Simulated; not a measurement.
# O8Nb2La2, PBE: a self-consistent calculation at fixed positions

Program: an electronic-structure code (development build), plane waves with its own PAW datasets. The cell matches entry 1528967 of the Crystallography Open Database, at 1.031 times its volume per atom.

## Input

Lengths are in Å, energies in eV and positions fractional. Keys for the starting density, mixing and convergence are left out.

```yaml
crystal:
  lattice:
    - [-0.372, 0.0, 5.240928]
    - [5.61909, 0.0, 0.0]
    - [2.623545, 5.817989, 2.620464]
  atoms:
    - { symbol: O, position: [0.2738, 0.9335, 0.4178] }
    - { symbol: O, position: [0.8084, 0.6487, 0.4178] }
    - { symbol: O, position: [0.7262, 0.0665, 0.5822] }
    - { symbol: O, position: [0.1916, 0.3513, 0.5822] }
    - { symbol: Nb, position: [0.1453, 0.8953, 0.2094] }
    - { symbol: Nb, position: [0.8547, 0.1047, 0.7906] }
    - { symbol: La, position: [0.6196, 0.3696, 0.2608] }
    - { symbol: La, position: [0.3804, 0.6304, 0.7392] }
    - { symbol: O, position: [0.0119, 0.1887, 0.0756] }
    - { symbol: O, position: [0.4125, 0.7357, 0.0756] }
    - { symbol: O, position: [0.9881, 0.8113, 0.9244] }
    - { symbol: O, position: [0.5875, 0.2643, 0.9244] }
kpoints:
  mp_grid: { grid: [4, 4, 3], shift: [0.0, 0.5, 0.5] }
magnetization:
  spin_polarized: false
scf:
  occupations: { method: fermi_dirac }
  lower_state_search: "off"
hamiltonian:
  pseudopotentials: { kind: paw }
  xc: pbe
basis:
  ecutwfc: 420
```

## Result

- Free energy: -26161.9959 eV per cell, -2180.1663 eV per atom (its zero depends on the PAW datasets)
- Energy extrapolated to zero smearing: -26161.9959 eV per cell
- Valence electrons: 96
- k-points at the start of the run: 24
- Spin: not polarised

Electrons near each atom are the smooth valence density's integral over a sphere (radii in Å: O 0.95, Nb 1.40, La 1.40). The spheres may overlap, only waves up to 11 Å⁻¹ are summed, and the values aren't ionic charges.

| Atom | Electrons |
|---|---|
| O 1 | 5.74 |
| O 2 | 5.74 |
| O 3 | 5.74 |
| O 4 | 5.74 |
| Nb 5 | 12.37 |
| Nb 6 | 12.37 |
| La 7 | 8.14 |
| La 8 | 8.14 |
| O 9 | 5.75 |
| O 10 | 5.75 |
| O 11 | 5.75 |
| O 12 | 5.75 |

Long-wave Fourier components of the smooth valence density, as its integral over the cell times exp(-iG·r), in electrons:

| h k l | d, Å | Re | Im |
|---|---|---|---|
| 0 0 1 | 5.818 | 4.54 | 0.00 |
| 0 1 0 | 5.050 | 12.3 | 0.00 |
| 0 1 1 | 5.050 | 12.3 | 0.00 |
| 1 0 0 | 4.779 | 5.32 | 0.00 |
| 1 0 1 | 4.779 | -5.32 | 0.00 |
| 1 -1 1 | 3.280 | -23.4 | 0.00 |
| 1 -1 -1 | 3.280 | 23.4 | 0.00 |
| 0 1 2 | 3.189 | -4.90 | 0.00 |
| 0 1 -1 | 3.189 | -4.90 | 0.00 |
| 1 1 0 | 3.122 | 23.9 | 0.00 |
| 1 1 2 | 3.122 | -23.9 | 0.00 |
| 1 0 2 | 3.118 | -9.49 | 0.00 |
| 1 0 -1 | 3.118 | 9.49 | 0.00 |
| 0 0 2 | 2.909 | 0.55 | 0.00 |

This state isn't known to be the ground state.
